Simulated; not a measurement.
# Co4Sb4S4, r2SCAN +U: a self-consistent calculation at fixed positions

Program: an electronic-structure code (development build), plane waves with its own PAW datasets. The cell matches entry 9004093 of the Crystallography Open Database, at 1.024 times its volume per atom.

## Input

Lengths are in Å, energies in eV and positions fractional. Keys for the starting density, mixing and convergence are left out.

```yaml
crystal:
  lattice:
    - [4.91088072, 0.0, 3.63604713]
    - [0.0, 5.89749107, 0.0]
    - [4.91088072, 0.0, -3.63604713]
  atoms:
    - { symbol: Co, position: [0.1403, 0.0, 0.1403] }
    - { symbol: Co, position: [0.6403, 0.0, 0.6403] }
    - { symbol: Co, position: [0.1097, 0.5, 0.6097] }
    - { symbol: Co, position: [0.6097, 0.5, 0.1097] }
    - { symbol: Sb, position: [0.0206, 0.374, 0.0206] }
    - { symbol: Sb, position: [0.5206, 0.374, 0.5206] }
    - { symbol: Sb, position: [0.2294, 0.874, 0.7294] }
    - { symbol: Sb, position: [0.7294, 0.874, 0.2294] }
    - { symbol: S, position: [0.227, 0.6337, 0.227] }
    - { symbol: S, position: [0.727, 0.6337, 0.727] }
    - { symbol: S, position: [0.023, 0.1337, 0.523] }
    - { symbol: S, position: [0.523, 0.1337, 0.023] }
kpoints:
  mp_grid: { grid: [3, 3, 3], shift: [0.5, 0.5, 0.5] }
magnetization:
  spin_polarized: true
scf:
  occupations: { method: fermi_dirac, width: 0.0151 }
hamiltonian:
  pseudopotentials: { kind: paw }
  xc: r2scan
  hubbard:
    projectors: all-electron-ortho-atomic
    sites: [{ species: Co, l: d, u_eff: 4.64 }]
basis:
  ecutwfc: 500
```

## Result

- Free energy: -50140.4335 eV per cell, -4178.3695 eV per atom (its zero depends on the PAW datasets)
- Energy extrapolated to zero smearing: -50140.4335 eV per cell
- Valence electrons: 152
- k-points at the start of the run: 14 (the crystal's symmetry wasn't imposed)
- Spin: collinear
- Total spin moment of the cell: about 0.0 μB

Electrons near each atom are the smooth valence density's integral over a sphere (radii in Å: Co 1.39, Sb 1.40, S 1.32). The spheres may overlap, only waves up to 11 Å⁻¹ are summed, and the values aren't ionic charges. The spin moments are the program's own, from other spheres that don't overlap.

| Atom | Electrons | Spin moment, μB |
|---|---|---|
| Co 1 | 17.00 | -1.40 |
| Co 2 | 17.00 | 1.40 |
| Co 3 | 17.00 | -1.40 |
| Co 4 | 17.00 | 1.40 |
| Sb 5 | 13.20 | 0.07 |
| Sb 6 | 13.20 | -0.07 |
| Sb 7 | 13.20 | 0.07 |
| Sb 8 | 13.20 | -0.07 |
| S 9 | 5.47 | 0.04 |
| S 10 | 5.47 | -0.04 |
| S 11 | 5.47 | 0.04 |
| S 12 | 5.47 | -0.04 |

Long-wave Fourier components of the smooth valence density, as its integral over the cell times exp(-iG·r), in electrons:

| h k l | d, Å | Re | Im |
|---|---|---|---|
| 1 0 1 | 4.911 | 17.7 | 0.00 |
| 1 1 1 | 3.774 | -4.57 | -44.7 |
| 1 -1 1 | 3.774 | 4.57 | -44.7 |
| 1 1 -1 | 3.095 | 18.6 | -17.7 |
| 1 -1 -1 | 3.095 | 18.6 | 17.7 |
| 0 2 0 | 2.949 | 48.7 | 24.6 |
| 0 0 2 | 2.922 | 0.00 | -60.8 |
| 2 0 0 | 2.922 | 0.00 | -60.8 |
| 0 1 2 | 2.618 | -24.9 | -27.1 |
| 0 1 -2 | 2.618 | -24.9 | -27.1 |
| 2 1 0 | 2.618 | -25.0 | -27.2 |
| 2 -1 0 | 2.618 | -25.0 | 27.2 |
| 1 2 1 | 2.528 | -8.19 | 36.3 |
| 1 -2 1 | 2.528 | -8.19 | -36.3 |

This state isn't known to be the ground state.
